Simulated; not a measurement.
# Fe2N4C2, PBE: a self-consistent calculation at fixed positions

Program: an electronic-structure code (development build), plane waves with its own PAW datasets. The cell is strained, with displaced atoms. It was generated, and needn't be a real material.

## Input

Lengths are in Å, energies in eV and positions fractional. Keys for the starting density, mixing and convergence are left out.

```yaml
crystal:
  lattice:
    - [1.652527, 2.824454, 0.020176]
    - [-1.670826, 2.83502, -0.017978]
    - [0.109724, 0.003648, 10.067293]
  atoms:
    - { symbol: Fe, position: [0.017259, 0.019352, 0.501132] }
    - { symbol: Fe, position: [0.975769, 0.021532, 0.992415] }
    - { symbol: "N", position: [0.667708, 0.667654, 0.387539] }
    - { symbol: "N", position: [0.361403, 0.305798, 0.876841] }
    - { symbol: "N", position: [0.66761, 0.634384, 0.114443] }
    - { symbol: "N", position: [0.320576, 0.343811, 0.633005] }
    - { symbol: C, position: [0.676183, 0.700399, 0.252278] }
    - { symbol: C, position: [0.316294, 0.350124, 0.747905] }
kpoints:
  mp_grid: { grid: [6, 6, 2], shift: [0.5, 0.0, 0.0] }
magnetization:
  spin_polarized: false
scf:
  occupations: { method: fermi_dirac }
  lower_state_search: "off"
hamiltonian:
  pseudopotentials: { kind: paw }
  xc: pbe
basis:
  ecutwfc: 420
```

## Result

- Free energy: -10992.6101 eV per cell, -1374.0763 eV per atom (its zero depends on the PAW datasets)
- Energy extrapolated to zero smearing: -10992.4429 eV per cell
- Valence electrons: 60
- k-points at the start of the run: 36
- Spin: not polarised

Electrons near each atom are the smooth valence density's integral over a sphere (radii in Å: Fe 1.40, N 1.02, C 1.06). The spheres may overlap, only waves up to 11 Å⁻¹ are summed, and the values aren't ionic charges.

| Atom | Electrons |
|---|---|
| Fe 1 | 15.28 |
| Fe 2 | 15.33 |
| N 3 | 4.98 |
| N 4 | 5.12 |
| N 5 | 4.90 |
| N 6 | 5.42 |
| C 7 | 4.27 |
| C 8 | 5.24 |

Long-wave Fourier components of the smooth valence density, as the integral over the cell of the density times exp(-iG·r), in electrons:

| h k l | d, Å | Re | Im |
|---|---|---|---|
| 0 0 1 | 10.065 | 0.07 | 1.47 |
| 0 0 2 | 5.033 | 22.4 | 1.16 |
| 0 0 3 | 3.355 | 0.41 | 0.67 |
| 0 1 0 | 2.873 | 13.5 | -3.20 |
| 1 0 0 | 2.857 | 13.6 | 0.53 |
| 1 1 0 | 2.830 | 13.4 | -2.13 |
| 0 1 -1 | 2.777 | -10.8 | -1.15 |
| 1 0 1 | 2.763 | 10.2 | 3.25 |
| 0 1 1 | 2.749 | 10.7 | -0.49 |
| 1 0 -1 | 2.735 | -11.2 | 2.78 |
| 1 1 1 | 2.725 | -9.71 | 2.93 |
| 1 1 -1 | 2.724 | 11.1 | 2.25 |
| 0 0 4 | 2.516 | 12.4 | 2.61 |
| 0 1 -2 | 2.516 | 21.4 | -3.90 |

This state isn't known to be the ground state. Spin polarisation was switched off, and a magnetic state may lie much lower.
